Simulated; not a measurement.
# YC5H15, a composed functional: a self-consistent calculation at fixed positions

Program: an electronic-structure code (development build), plane waves with its own PAW datasets. The system is an isolated atom, molecule or cluster in a periodic box.

## Input

Lengths are in Å, energies in eV and positions fractional. Keys for the starting density, mixing and convergence are left out.

```yaml
crystal:
  lattice:
    - [15.975605, 0.0, 0.0]
    - [0.0, 15.975605, 0.0]
    - [0.0, 0.0, 15.975605]
  atoms:
    - { symbol: "Y", position: [0.5, 0.5, 0.5] }
    - { symbol: C, position: [0.665918627, 0.5, 0.5] }
    - { symbol: H, position: [0.688434205, 0.5, 0.5644069] }
    - { symbol: H, position: [0.688434205, 0.444221988, 0.46779655] }
    - { symbol: H, position: [0.688434205, 0.555778012, 0.46779655] }
    - { symbol: C, position: [0.417040687, 0.643689746, 0.5] }
    - { symbol: H, position: [0.405782897, 0.663188809, 0.5644069] }
    - { symbol: H, position: [0.454088072, 0.691077815, 0.46779655] }
    - { symbol: H, position: [0.357477722, 0.635299803, 0.46779655] }
    - { symbol: C, position: [0.417040687, 0.356310254, 0.5] }
    - { symbol: H, position: [0.405782897, 0.336811191, 0.5644069] }
    - { symbol: H, position: [0.357477722, 0.364700197, 0.46779655] }
    - { symbol: H, position: [0.454088072, 0.308922185, 0.46779655] }
    - { symbol: C, position: [0.5, 0.5, 0.665918627] }
    - { symbol: H, position: [0.5, 0.5644069, 0.688434205] }
    - { symbol: H, position: [0.444221988, 0.46779655, 0.688434205] }
    - { symbol: H, position: [0.555778012, 0.46779655, 0.688434205] }
    - { symbol: C, position: [0.5, 0.5, 0.334081373] }
    - { symbol: H, position: [0.5, 0.5644069, 0.311565795] }
    - { symbol: H, position: [0.555778012, 0.46779655, 0.311565795] }
    - { symbol: H, position: [0.444221988, 0.46779655, 0.311565795] }
kpoints:
  mp_grid: { grid: [1, 1, 1], shift: [0.0, 0.0, 0.0] }
magnetization:
  spin_polarized: false
scf:
  occupations: { method: methfessel_paxton, width: 0.1187 }
  lower_state_search: "off"
hamiltonian:
  pseudopotentials: { kind: paw }
  xc: { exchange: r2scan, correlation: pbesol }
basis:
  ecutwfc: 500
```

## Result

- Free energy: -5369.7502 eV per cell, -255.7024 eV per atom (its zero depends on the PAW datasets)
- Energy extrapolated to zero smearing: -5369.7297 eV per cell
- Valence electrons: 46
- k-points at the start of the run: 1
- Spin: not polarised

Electrons near each atom are the smooth valence density's integral over a sphere (radii in Å: Y 1.40, C 1.06, H 0.66). The spheres may overlap, only waves up to 11 Å⁻¹ are summed, and the values aren't ionic charges.

| Atom | Electrons |
|---|---|
| Y 1 | 8.68 |
| C 2 | 4.33 |
| H 3 | 0.88 |
| H 4 | 0.87 |
| H 5 | 0.87 |
| C 6 | 4.33 |
| H 7 | 0.88 |
| H 8 | 0.87 |
| H 9 | 0.87 |
| C 10 | 4.33 |
| H 11 | 0.88 |
| H 12 | 0.87 |
| H 13 | 0.87 |
| C 14 | 4.30 |
| H 15 | 0.87 |
| H 16 | 0.87 |
| H 17 | 0.87 |
| C 18 | 4.30 |
| H 19 | 0.87 |
| H 20 | 0.87 |
| H 21 | 0.87 |

Long-wave Fourier components of the smooth valence density, as its integral over the cell times exp(-iG·r), in electrons:

| h k l | d, Å | Re | Im |
|---|---|---|---|
| 0 0 1 | 15.976 | -37.1 | -0.02 |
| 0 1 0 | 15.976 | -38.8 | -0.01 |
| 1 0 0 | 15.976 | -38.8 | -1.00 |
| 0 1 1 | 11.296 | 30.4 | -0.01 |
| 0 1 -1 | 11.296 | 30.4 | 0.02 |
| 1 0 1 | 11.296 | 30.4 | 0.96 |
| 1 0 -1 | 11.296 | 30.4 | 0.98 |
| 1 1 0 | 11.296 | 32.7 | -1.85 |
| 1 -1 0 | 11.296 | 32.7 | -1.79 |
| 1 1 1 | 9.223 | -24.8 | 1.79 |
| 1 1 -1 | 9.223 | -24.9 | 1.73 |
| 1 -1 1 | 9.223 | -24.8 | 1.77 |
| 1 -1 -1 | 9.223 | -24.9 | 1.71 |
| 0 0 2 | 7.988 | 20.3 | 0.16 |

This state isn't known to be the ground state.
